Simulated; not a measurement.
# Cr2Ce2S4O2, r2SCAN: a self-consistent calculation at fixed positions

Program: an electronic-structure code (development build), plane waves with its own PAW datasets. The cell is strained, with displaced atoms. It was generated, and needn't be a real material.

## Input

Lengths are in Å, energies in eV and positions fractional. Keys for the starting density, mixing and convergence are left out.

```yaml
crystal:
  lattice:
    - [0.007969, -0.006265, 3.667607]
    - [-0.09156, -8.0212, 0.013474]
    - [5.682347, 0.07012, 1.846197]
  atoms:
    - { symbol: Cr, position: [0.498605, 0.507514, 0.99494] }
    - { symbol: Cr, position: [0.982252, 0.996393, 0.018899] }
    - { symbol: Ce, position: [0.289674, 0.779325, 0.45295] }
    - { symbol: Ce, position: [0.739894, 0.21703, 0.54561] }
    - { symbol: S, position: [0.538674, 0.796247, 0.903383] }
    - { symbol: S, position: [0.526796, 0.182815, 0.077407] }
    - { symbol: O, position: [0.849111, 0.94412, 0.323701] }
    - { symbol: O, position: [0.171536, 0.064164, 0.64829] }
    - { symbol: S, position: [0.858694, 0.525967, 0.24538] }
    - { symbol: S, position: [0.090805, 0.454681, 0.753294] }
kpoints:
  mp_grid: { grid: [5, 3, 3], shift: [0.5, 0.0, 0.0] }
magnetization:
  spin_polarized: false
scf:
  occupations: { method: fermi_dirac }
  lower_state_search: standard
hamiltonian:
  pseudopotentials: { kind: paw }
  xc: r2scan
basis:
  ecutwfc: 500
```

## Result

- Free energy: -24717.6376 eV per cell, -2471.7638 eV per atom (its zero depends on the PAW datasets)
- Energy extrapolated to zero smearing: -24717.3565 eV per cell
- Valence electrons: 88
- k-points at the start of the run: 23
- Spin: not polarised

Electrons near each atom are the smooth valence density's integral over a sphere (radii in Å: Cr 1.40, Ce 1.40, S 1.32, O 0.95). The spheres may overlap, only waves up to 11 Å⁻¹ are summed, and the values aren't ionic charges.

| Atom | Electrons |
|---|---|
| Cr 1 | 13.67 |
| Cr 2 | 13.91 |
| Ce 3 | 9.24 |
| Ce 4 | 9.31 |
| S 5 | 5.43 |
| S 6 | 5.48 |
| O 7 | 5.78 |
| O 8 | 5.71 |
| S 9 | 5.52 |
| S 10 | 5.54 |

Long-wave Fourier components of the smooth valence density, as the integral over the cell of the density times exp(-iG·r), in electrons:

| h k l | d, Å | Re | Im |
|---|---|---|---|
| 0 1 0 | 8.019 | 7.98 | 0.26 |
| 0 0 1 | 5.677 | 10.2 | -1.13 |
| 0 1 -1 | 4.688 | -11.3 | 3.40 |
| 0 1 1 | 4.581 | -0.34 | -1.07 |
| 0 2 0 | 4.010 | 18.1 | -1.22 |
| 1 0 1 | 3.494 | 1.58 | 1.37 |
| 1 0 0 | 3.486 | 1.72 | 3.03 |
| 0 2 -1 | 3.313 | 19.7 | 1.97 |
| 0 2 1 | 3.238 | 23.2 | -2.46 |
| 1 1 0 | 3.209 | 23.2 | -0.88 |
| 1 -1 1 | 3.208 | 20.4 | 0.14 |
| 1 1 1 | 3.199 | 14.4 | 0.13 |
| 1 -1 0 | 3.184 | 11.8 | 2.32 |
| 0 0 2 | 2.839 | 18.2 | -1.99 |

This state isn't known to be the ground state. Spin polarisation was switched off, and a magnetic state may lie much lower.
